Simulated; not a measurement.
# WCAs3Sb3, PBE: a self-consistent calculation at fixed positions

Program: an electronic-structure code (development build), plane waves with its own PAW datasets. The cell is a stack of two films. It was generated, and needn't be a real material.

## Input

Lengths are in Å, energies in eV and positions fractional. Keys for the starting density, mixing and convergence are left out.

```yaml
crystal:
  lattice:
    - [3.535565, -0.015701, 0.057475]
    - [-1.782078, 3.210782, -0.025407]
    - [0.268981, 0.017117, 16.661623]
  atoms:
    - { symbol: W, position: [0.484322, 0.045954, 0.028234] }
    - { symbol: C, position: [0.291252, 0.453383, 0.081987] }
    - { symbol: As, position: [0.18114, 0.809178, 0.215659] }
    - { symbol: As, position: [0.563555, 0.660546, 0.503349] }
    - { symbol: As, position: [0.960755, 0.370564, 0.766815] }
    - { symbol: Sb, position: [0.864643, 0.27481, 0.353994] }
    - { symbol: Sb, position: [0.19424, 0.952046, 0.628951] }
    - { symbol: Sb, position: [0.561424, 0.751503, 0.909694] }
kpoints:
  mp_grid: { grid: [6, 6, 1], shift: [0.5, 0.5, 0.5] }
magnetization:
  spin_polarized: false
scf:
  occupations: { method: fermi_dirac }
  lower_state_search: "off"
hamiltonian:
  pseudopotentials: { kind: paw }
  xc: pbe
basis:
  ecutwfc: 420
```

## Result

- Free energy: -44649.9838 eV per cell, -5581.2480 eV per atom (its zero depends on the PAW datasets)
- Energy extrapolated to zero smearing: -44649.8803 eV per cell
- Valence electrons: 108
- k-points at the start of the run: 18
- Spin: not polarised

Electrons near each atom are the smooth valence density's integral over a sphere (radii in Å: W 1.40, C 1.06, As 1.40, Sb 1.40). The spheres may overlap, only waves up to 11 Å⁻¹ are summed, and the values aren't ionic charges.

| Atom | Electrons |
|---|---|
| W 1 | 12.54 |
| C 2 | 3.56 |
| As 3 | 13.57 |
| As 4 | 13.74 |
| As 5 | 13.68 |
| Sb 6 | 12.87 |
| Sb 7 | 12.93 |
| Sb 8 | 13.29 |

Long-wave Fourier components of the smooth valence density, as its integral over the cell times exp(-iG·r), in electrons:

| h k l | d, Å | Re | Im |
|---|---|---|---|
| 0 0 1 | 16.655 | 0.17 | 3.09 |
| 0 0 2 | 8.328 | 2.90 | 0.88 |
| 0 0 3 | 5.552 | 4.16 | 5.44 |
| 0 0 4 | 4.164 | 8.92 | -1.85 |
| 0 0 5 | 3.331 | 5.03 | 2.55 |
| 0 1 0 | 3.203 | 3.74 | 10.9 |
| 0 1 1 | 3.147 | 7.45 | -2.19 |
| 0 1 -1 | 3.144 | 3.92 | 4.62 |
| 1 -1 0 | 3.106 | -16.9 | 7.46 |
| 1 0 0 | 3.083 | -2.81 | -4.09 |
| 1 -1 1 | 3.069 | -15.7 | 9.81 |
| 1 0 1 | 3.047 | -12.4 | -3.69 |
| 1 -1 -1 | 3.039 | -2.98 | -4.59 |
| 1 0 -1 | 3.015 | -6.14 | -3.81 |

This state isn't known to be the ground state.
